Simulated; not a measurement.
# Mn2Fe4O8, PBE +U: a self-consistent calculation at fixed positions

Program: an electronic-structure code (development build), plane waves with its own PAW datasets. The cell is a known structure type with other elements put in, at an estimated volume. It was generated, and needn't be a real material.

## Input

Lengths are in Å, energies in eV and positions fractional. Keys for the starting density, mixing and convergence are left out.

```yaml
crystal:
  lattice:
    - [0.0, 4.1579221, 4.1579221]
    - [4.1579221, 0.0, 4.1579221]
    - [4.1579221, 4.1579221, 0.0]
  atoms:
    - { symbol: Mn, position: [0.125, 0.125, 0.125] }
    - { symbol: Mn, position: [0.875, 0.875, 0.875] }
    - { symbol: Fe, position: [0.5, 0.5, 0.5] }
    - { symbol: Fe, position: [0.0, 0.5, 0.5] }
    - { symbol: Fe, position: [0.5, 0.5, 0.0] }
    - { symbol: Fe, position: [0.5, 0.0, 0.5] }
    - { symbol: O, position: [0.2613, 0.2613, 0.2613] }
    - { symbol: O, position: [0.2839, 0.7387, 0.7387] }
    - { symbol: O, position: [0.2613, 0.2613, 0.7161] }
    - { symbol: O, position: [0.7387, 0.2839, 0.7387] }
    - { symbol: O, position: [0.7161, 0.2613, 0.2613] }
    - { symbol: O, position: [0.7387, 0.7387, 0.7387] }
    - { symbol: O, position: [0.2613, 0.7161, 0.2613] }
    - { symbol: O, position: [0.7387, 0.7387, 0.2839] }
kpoints:
  mp_grid: { grid: [4, 4, 4], shift: [0.0, 0.0, 0.0] }
magnetization:
  spin_polarized: true
scf:
  occupations: { method: tetrahedron }
hamiltonian:
  pseudopotentials: { kind: paw }
  xc: pbe
  hubbard:
    projectors: all-electron-ortho-atomic
    sites:
      - { species: Fe, l: d, u_eff: 6.39 }
      - { species: Mn, l: d, u_eff: 5.26 }
basis:
  ecutwfc: 420
```

## Result

- Free energy: -30244.6081 eV per cell, -2160.3291 eV per atom (its zero depends on the PAW datasets)
- Valence electrons: 142
- k-points at the start of the run: 8
- Spin: collinear
- Total spin moment of the cell: about 10.0 μB

Electrons near each atom are the smooth valence density's integral over a sphere (radii in Å: Mn 1.40, Fe 1.40, O 0.95). The spheres may overlap, only waves up to 11 Å⁻¹ are summed, and the values aren't ionic charges. The spin moments are the program's own, from other spheres that don't overlap.

| Atom | Electrons | Spin moment, μB |
|---|---|---|
| Mn 1 | 14.71 | -3.88 |
| Mn 2 | 14.71 | -3.88 |
| Fe 3 | 16.07 | 3.94 |
| Fe 4 | 16.07 | 3.94 |
| Fe 5 | 16.07 | 3.94 |
| Fe 6 | 16.07 | 3.94 |
| O 7 | 5.82 | 0.24 |
| O 8 | 5.82 | 0.24 |
| O 9 | 5.82 | 0.24 |
| O 10 | 5.82 | 0.24 |
| O 11 | 5.82 | 0.24 |
| O 12 | 5.82 | 0.24 |
| O 13 | 5.82 | 0.24 |
| O 14 | 5.82 | 0.24 |

Long-wave Fourier components of the smooth valence density, as its integral over the cell times exp(-iG·r), in electrons:

| h k l | d, Å | Re | Im |
|---|---|---|---|
| 0 0 1 | 4.801 | -13.8 | 0.00 |
| 0 1 0 | 4.801 | -13.8 | 0.00 |
| 1 0 0 | 4.801 | -13.8 | 0.00 |
| 1 1 1 | 4.801 | 13.8 | 0.00 |
| 0 1 -1 | 2.940 | 21.1 | 0.00 |
| 1 0 -1 | 2.940 | 21.1 | 0.00 |
| 1 1 2 | 2.940 | -21.1 | 0.00 |
| 1 2 1 | 2.940 | -21.1 | 0.00 |
| 1 -1 0 | 2.940 | 21.1 | 0.00 |
| 2 1 1 | 2.940 | -21.1 | 0.00 |
| 0 1 2 | 2.507 | -31.8 | 0.00 |
| 0 2 1 | 2.507 | -31.8 | 0.00 |
| 1 0 2 | 2.507 | -31.8 | 0.00 |
| 1 1 -1 | 2.507 | 31.8 | 0.00 |

This state isn't known to be the ground state.
